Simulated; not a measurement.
# Os2P4, a composed functional: a self-consistent calculation at fixed positions

Program: an electronic-structure code (development build), plane waves with its own PAW datasets. The cell matches entry 9009916 of the Crystallography Open Database, at 0.997 times its volume per atom.

## Input

Lengths are in Å, energies in eV and positions fractional. Keys for the starting density, mixing and convergence are left out.

```yaml
crystal:
  lattice:
    - [5.096343, 0.0, 0.0]
    - [0.0, 5.89658, 0.0]
    - [0.0, 0.0, 2.915521]
  atoms:
    - { symbol: Os, position: [0.0, 0.0, 0.0] }
    - { symbol: Os, position: [0.5, 0.5, 0.5] }
    - { symbol: P, position: [0.1634, 0.3723, 0.0] }
    - { symbol: P, position: [0.8366, 0.6277, 0.0] }
    - { symbol: P, position: [0.6634, 0.1277, 0.5] }
    - { symbol: P, position: [0.3366, 0.8723, 0.5] }
kpoints:
  mp_grid: { grid: [2, 2, 4], shift: [0, 0, 0] }
magnetization:
  spin_polarized: false
scf:
  occupations: { method: fermi_dirac }
hamiltonian:
  pseudopotentials: { kind: paw }
  xc:
    exchange: pbe
    correlation: pbe
    exx: { coeff: 0.19, omega: 0.116 }
basis:
  ecutwfc: 420
```

## Result

The hybrid ran on the mesh above. Its free energy and density were then corrected to a 4×3×6 mesh, by adding the change that a PBE run showed between the two meshes.

- Free energy: -25799.1823 eV per cell, -4299.8637 eV per atom (its zero depends on the PAW datasets)
- Valence electrons: 52
- k-points at the start of the run: 12
- Spin: not polarised

Electrons near each atom are the smooth valence density's integral over a sphere (radii in Å: Os 1.40, P 1.39). The spheres may overlap, only waves up to 11 Å⁻¹ are summed, and the values aren't ionic charges.

| Atom | Electrons |
|---|---|
| Os 1 | 15.39 |
| Os 2 | 15.39 |
| P 3 | 5.06 |
| P 4 | 5.06 |
| P 5 | 5.06 |
| P 6 | 5.06 |

Long-wave Fourier components of the smooth valence density, as its integral over the cell times exp(-iG·r), in electrons:

| h k l | d, Å | Re | Im |
|---|---|---|---|
| 1 1 0 | 3.856 | 18.6 | 0.00 |
| 1 -1 0 | 3.856 | 18.6 | 0.00 |
| 0 2 0 | 2.948 | 17.5 | 0.00 |
| 0 1 1 | 2.614 | 12.2 | 0.00 |
| 0 1 -1 | 2.614 | 12.2 | 0.00 |
| 1 2 0 | 2.552 | 3.65 | 0.00 |
| 1 -2 0 | 2.552 | -3.65 | 0.00 |
| 2 0 0 | 2.548 | 12.8 | 0.00 |
| 1 0 1 | 2.531 | 17.4 | 0.00 |
| 1 0 -1 | 2.531 | 17.4 | 0.00 |
| 2 1 0 | 2.339 | -2.10 | 0.00 |
| 2 -1 0 | 2.339 | 2.10 | 0.00 |
| 1 1 1 | 2.325 | -1.95 | 0.00 |
| 1 1 -1 | 2.325 | -1.95 | 0.00 |

This state isn't known to be the ground state.
